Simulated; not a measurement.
# Au7Sn2Cs4, PBE: a self-consistent calculation at fixed positions

Program: an electronic-structure code (development build), plane waves with its own PAW datasets. The cell is disordered. It was generated, and needn't be a real material.

## Input

Lengths are in Å, energies in eV and positions fractional. Keys for the starting density, mixing and convergence are left out.

```yaml
crystal:
  lattice:
    - [6.660863, 0.146236, 1.518995]
    - [0.730153, 7.987373, -0.803443]
    - [-1.382145, -0.325314, 7.547428]
  atoms:
    - { symbol: Au, position: [0.320255, 0.450549, 0.096173] }
    - { symbol: Au, position: [0.555879, 0.615252, 0.905714] }
    - { symbol: Au, position: [0.659586, 0.93279, 0.961217] }
    - { symbol: Au, position: [0.953726, 0.368475, 0.06057] }
    - { symbol: Au, position: [0.637166, 0.255105, 0.769611] }
    - { symbol: Au, position: [0.359394, 0.203859, 0.412675] }
    - { symbol: Au, position: [0.627033, 0.240616, 0.157465] }
    - { symbol: Sn, position: [0.786475, 0.348458, 0.469113] }
    - { symbol: Sn, position: [0.861527, 0.859301, 0.644239] }
    - { symbol: Cs, position: [0.021918, 0.886764, 0.22616] }
    - { symbol: Cs, position: [0.239637, 0.047339, 0.798604] }
    - { symbol: Cs, position: [0.515389, 0.705319, 0.405393] }
    - { symbol: Cs, position: [0.140333, 0.517767, 0.713426] }
kpoints:
  mp_grid: { grid: [3, 3, 3], shift: [0.0, 0.5, 0.0] }
magnetization:
  spin_polarized: false
scf:
  occupations: { method: fermi_dirac }
  lower_state_search: "off"
hamiltonian:
  pseudopotentials: { kind: paw }
  xc: pbe
basis:
  ecutwfc: 420
```

## Result

- Free energy: -126775.6238 eV per cell, -9751.9711 eV per atom (its zero depends on the PAW datasets)
- Energy extrapolated to zero smearing: -126775.5018 eV per cell
- Valence electrons: 197
- k-points at the start of the run: 14
- Spin: not polarised

Electrons near each atom are the smooth valence density's integral over a sphere (radii in Å: Au 1.40, Sn 1.40, Cs 1.40). The spheres may overlap, only waves up to 11 Å⁻¹ are summed, and the values aren't ionic charges.

| Atom | Electrons |
|---|---|
| Au 1 | 17.85 |
| Au 2 | 17.77 |
| Au 3 | 17.85 |
| Au 4 | 17.80 |
| Au 5 | 17.72 |
| Au 6 | 17.74 |
| Au 7 | 17.93 |
| Sn 8 | 12.15 |
| Sn 9 | 12.22 |
| Cs 10 | 6.70 |
| Cs 11 | 6.72 |
| Cs 12 | 6.72 |
| Cs 13 | 6.73 |

Long-wave Fourier components of the smooth valence density, as its integral over the cell times exp(-iG·r), in electrons:

| h k l | d, Å | Re | Im |
|---|---|---|---|
| 0 1 0 | 7.926 | -16.4 | -41.6 |
| 0 0 1 | 7.573 | 34.5 | 1.50 |
| 1 0 0 | 6.796 | -34.7 | 30.6 |
| 0 1 -1 | 5.976 | 6.15 | -7.84 |
| 1 1 0 | 5.420 | 4.59 | 23.8 |
| 1 0 1 | 5.207 | -30.0 | 9.64 |
| 0 1 1 | 5.083 | -35.6 | 10.4 |
| 1 -1 0 | 4.933 | -0.37 | 2.29 |
| 1 0 -1 | 4.921 | 4.04 | 12.0 |
| 1 1 -1 | 4.549 | 0.03 | 1.43 |
| 1 -1 1 | 4.429 | -8.37 | 40.9 |
| 1 1 1 | 4.279 | 5.19 | 3.67 |
| 0 2 0 | 3.963 | -18.7 | 28.0 |
| 1 -1 -1 | 3.890 | -2.60 | 30.4 |

This state isn't known to be the ground state.
